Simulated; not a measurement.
# F8Na2Au2, r2SCAN: a self-consistent calculation at fixed positions

Program: an electronic-structure code (development build), plane waves with its own PAW datasets. The cell matches entry 1510141 of the Crystallography Open Database, at 0.972 times its volume per atom.

## Input

Lengths are in Å, energies in eV and positions fractional. Keys for the starting density, mixing and convergence are left out.

```yaml
crystal:
  lattice:
    - [0.0, 5.585889, 0.0]
    - [5.585889, 0.0, 0.0]
    - [2.792945, 2.792945, -5.194679]
  atoms:
    - { symbol: F, position: [0.812, 0.312, 0.73] }
    - { symbol: F, position: [0.312, 0.458, 0.73] }
    - { symbol: F, position: [0.458, 0.958, 0.73] }
    - { symbol: F, position: [0.958, 0.812, 0.73] }
    - { symbol: F, position: [0.688, 0.542, 0.27] }
    - { symbol: F, position: [0.188, 0.688, 0.27] }
    - { symbol: F, position: [0.042, 0.188, 0.27] }
    - { symbol: F, position: [0.542, 0.042, 0.27] }
    - { symbol: Na, position: [0.25, 0.25, 0.5] }
    - { symbol: Na, position: [0.75, 0.75, 0.5] }
    - { symbol: Au, position: [0.5, 0.0, 0.0] }
    - { symbol: Au, position: [0.0, 0.5, 0.0] }
kpoints:
  mp_grid: { grid: [4, 4, 4], shift: [0.0, 0.0, 0.5] }
magnetization:
  spin_polarized: false
scf:
  occupations: { method: cold, width: 0.0819 }
  lower_state_search: "off"
hamiltonian:
  pseudopotentials: { kind: paw }
  xc: r2scan
basis:
  ecutwfc: 500
```

## Result

- Free energy: -35781.8839 eV per cell, -2981.8237 eV per atom (its zero depends on the PAW datasets)
- Energy extrapolated to zero smearing: -35781.8839 eV per cell
- Valence electrons: 112
- k-points at the start of the run: 11
- Spin: not polarised

Electrons near each atom are the smooth valence density's integral over a sphere (radii in Å: F 0.96, Na 1.40, Au 1.40). The spheres may overlap, only waves up to 11 Å⁻¹ are summed, and the values aren't ionic charges.

| Atom | Electrons |
|---|---|
| F 1 | 6.70 |
| F 2 | 6.70 |
| F 3 | 6.70 |
| F 4 | 6.70 |
| F 5 | 6.70 |
| F 6 | 6.70 |
| F 7 | 6.70 |
| F 8 | 6.70 |
| Na 9 | 8.34 |
| Na 10 | 8.34 |
| Au 11 | 17.98 |
| Au 12 | 17.98 |

Long-wave Fourier components of the smooth valence density, as the integral over the cell of the density times exp(-iG·r), in electrons:

| h k l | d, Å | Re | Im |
|---|---|---|---|
| 0 0 1 | 5.195 | 9.05 | 0.00 |
| 1 1 1 | 3.950 | -22.7 | 0.00 |
| 1 -1 0 | 3.950 | -22.7 | 0.00 |
| 1 1 0 | 3.144 | -36.4 | 0.00 |
| 1 1 2 | 3.144 | -36.4 | 0.00 |
| 1 -1 1 | 3.144 | -36.4 | 0.00 |
| 1 -1 -1 | 3.144 | -36.4 | 0.00 |
| 0 2 1 | 2.793 | 8.95 | 0.00 |
| 2 0 1 | 2.793 | 8.95 | 0.00 |
| 0 0 2 | 2.597 | -5.98 | 0.00 |
| 0 2 0 | 2.460 | 9.48 | 0.00 |
| 0 2 2 | 2.460 | 9.48 | 0.00 |
| 2 0 0 | 2.460 | 9.48 | 0.00 |
| 2 0 2 | 2.460 | 9.48 | 0.00 |

This state isn't known to be the ground state.
